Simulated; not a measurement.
# O8S2LiK2, r2SCAN: a self-consistent calculation at fixed positions

Program: an electronic-structure code (development build), plane waves with its own PAW datasets. The cell is a crystal's, with a point defect. It was generated, and needn't be a real material.

## Input

Lengths are in Å, energies in eV and positions fractional. Keys for the starting density, mixing and convergence are left out.

```yaml
crystal:
  lattice:
    - [5.129509, -0.090677, 0.03718]
    - [-2.643283, 4.54581, -0.03964]
    - [0.062429, -0.040812, 8.773542]
  atoms:
    - { symbol: O, position: [0.557215, 0.90252, 0.950941] }
    - { symbol: O, position: [0.648337, 0.586503, 0.446273] }
    - { symbol: O, position: [0.034836, 0.622287, 0.96884] }
    - { symbol: O, position: [0.433667, 0.047337, 0.453418] }
    - { symbol: O, position: [0.33781, 0.392616, 0.94762] }
    - { symbol: O, position: [0.93431, 0.344489, 0.453537] }
    - { symbol: S, position: [0.303636, 0.649365, 0.89955] }
    - { symbol: S, position: [0.679977, 0.325624, 0.405052] }
    - { symbol: Li, position: [0.662989, 0.320827, 0.007831] }
    - { symbol: K, position: [0.974231, 0.971281, 0.204473] }
    - { symbol: K, position: [0.010457, 0.005115, 0.69537] }
    - { symbol: O, position: [0.344393, 0.679405, 0.7064] }
    - { symbol: O, position: [0.666587, 0.346798, 0.230897] }
kpoints:
  mp_grid: { grid: [4, 4, 2], shift: [0.0, 0.0, 0.5] }
magnetization:
  spin_polarized: false
scf:
  occupations: { method: fermi_dirac }
  lower_state_search: "off"
hamiltonian:
  pseudopotentials: { kind: paw }
  xc: r2scan
basis:
  ecutwfc: 500
```

## Result

- Free energy: -9649.9895 eV per cell, -742.3069 eV per atom (its zero depends on the PAW datasets)
- Energy extrapolated to zero smearing: -9649.8600 eV per cell
- Valence electrons: 81
- k-points at the start of the run: 16
- Spin: not polarised

Electrons near each atom are the smooth valence density's integral over a sphere (radii in Å: O 0.95, S 1.32, Li 1.40, K 1.40). The spheres may overlap, only waves up to 11 Å⁻¹ are summed, and the values aren't ionic charges.

| Atom | Electrons |
|---|---|
| O 1 | 6.15 |
| O 2 | 5.85 |
| O 3 | 6.04 |
| O 4 | 5.99 |
| O 5 | 5.92 |
| O 6 | 6.15 |
| S 7 | 9.99 |
| S 8 | 10.96 |
| Li 9 | 3.78 |
| K 10 | 7.81 |
| K 11 | 7.80 |
| O 12 | 5.59 |
| O 13 | 5.88 |

Long-wave Fourier components of the smooth valence density, as its integral over the cell times exp(-iG·r), in electrons:

| h k l | d, Å | Re | Im |
|---|---|---|---|
| 0 0 1 | 8.773 | 1.30 | -0.81 |
| 1 -1 0 | 4.523 | -3.43 | -1.52 |
| 0 1 0 | 4.498 | -3.20 | -0.65 |
| 1 0 0 | 4.389 | -2.28 | 2.92 |
| 0 0 2 | 4.386 | 10.9 | 12.4 |
| 1 -1 1 | 4.048 | -14.2 | 6.69 |
| 0 1 -1 | 4.017 | 9.57 | 6.86 |
| 1 -1 -1 | 3.993 | 14.3 | 6.00 |
| 0 1 1 | 3.988 | -14.7 | 8.21 |
| 1 0 1 | 3.937 | 15.8 | -8.68 |
| 1 0 -1 | 3.913 | -15.8 | -7.87 |
| 1 -1 2 | 3.176 | -12.1 | -9.31 |
| 0 1 -2 | 3.155 | -12.2 | 7.48 |
| 0 1 2 | 3.127 | -8.19 | -11.5 |

This state isn't known to be the ground state.
